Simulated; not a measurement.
# LuSi2Ru2, PBE: a self-consistent calculation at fixed positions

Program: an electronic-structure code (development build), plane waves with its own PAW datasets. The cell is strained, with displaced atoms. It was generated, and needn't be a real material.

## Input

Lengths are in Å, energies in eV and positions fractional. Keys for the starting density, mixing and convergence are left out.

```yaml
crystal:
  lattice:
    - [-0.041321, 4.16579, 0.006624]
    - [4.088835, -0.041321, 0.127797]
    - [1.878261, 2.054693, -4.801236]
  atoms:
    - { symbol: Lu, position: [0.058597, 0.006796, 0.995364] }
    - { symbol: Si, position: [0.351298, 0.443255, 0.19575] }
    - { symbol: Si, position: [0.611889, 0.66358, 0.755537] }
    - { symbol: Ru, position: [0.772229, 0.279306, 0.474443] }
    - { symbol: Ru, position: [0.247752, 0.770999, 0.524986] }
kpoints:
  mp_grid: { grid: [5, 5, 4], shift: [0.0, 0.5, 0.0] }
magnetization:
  spin_polarized: false
scf:
  occupations: { method: gaussian, width: 0.0511 }
  lower_state_search: "off"
hamiltonian:
  pseudopotentials: { kind: paw }
  xc: pbe
basis:
  ecutwfc: 420
```

## Result

- Free energy: -27764.0455 eV per cell, -5552.8091 eV per atom (its zero depends on the PAW datasets)
- Energy extrapolated to zero smearing: -27764.0432 eV per cell
- Valence electrons: 65
- k-points at the start of the run: 51
- Spin: not polarised

Electrons near each atom are the smooth valence density's integral over a sphere (radii in Å: Lu 1.40, Si 1.40, Ru 1.40). The spheres may overlap, only waves up to 11 Å⁻¹ are summed, and the values aren't ionic charges.

| Atom | Electrons |
|---|---|
| Lu 1 | 22.90 |
| Si 2 | 3.94 |
| Si 3 | 4.14 |
| Ru 4 | 15.32 |
| Ru 5 | 15.32 |

Long-wave Fourier components of the smooth valence density, as its integral over the cell times exp(-iG·r), in electrons:

| h k l | d, Å | Re | Im |
|---|---|---|---|
| 0 0 1 | 4.862 | -3.81 | 0.73 |
| 0 1 0 | 3.849 | 16.1 | 0.24 |
| 1 0 0 | 3.834 | 17.4 | -7.44 |
| 1 0 1 | 3.823 | 17.2 | -7.45 |
| 0 1 1 | 3.685 | 13.4 | 0.72 |
| 1 -1 0 | 2.945 | -1.00 | -6.30 |
| 1 1 1 | 2.887 | -0.66 | -2.30 |
| 0 1 -1 | 2.618 | 19.3 | -1.92 |
| 1 -1 1 | 2.567 | 31.4 | -2.75 |
| 1 0 -1 | 2.563 | 11.1 | -5.74 |
| 1 0 2 | 2.553 | 11.2 | -4.30 |
| 1 1 0 | 2.534 | 29.8 | -9.72 |
| 1 -1 -1 | 2.474 | 29.5 | -3.83 |
| 0 1 2 | 2.466 | 19.9 | -0.49 |

This state isn't known to be the ground state.
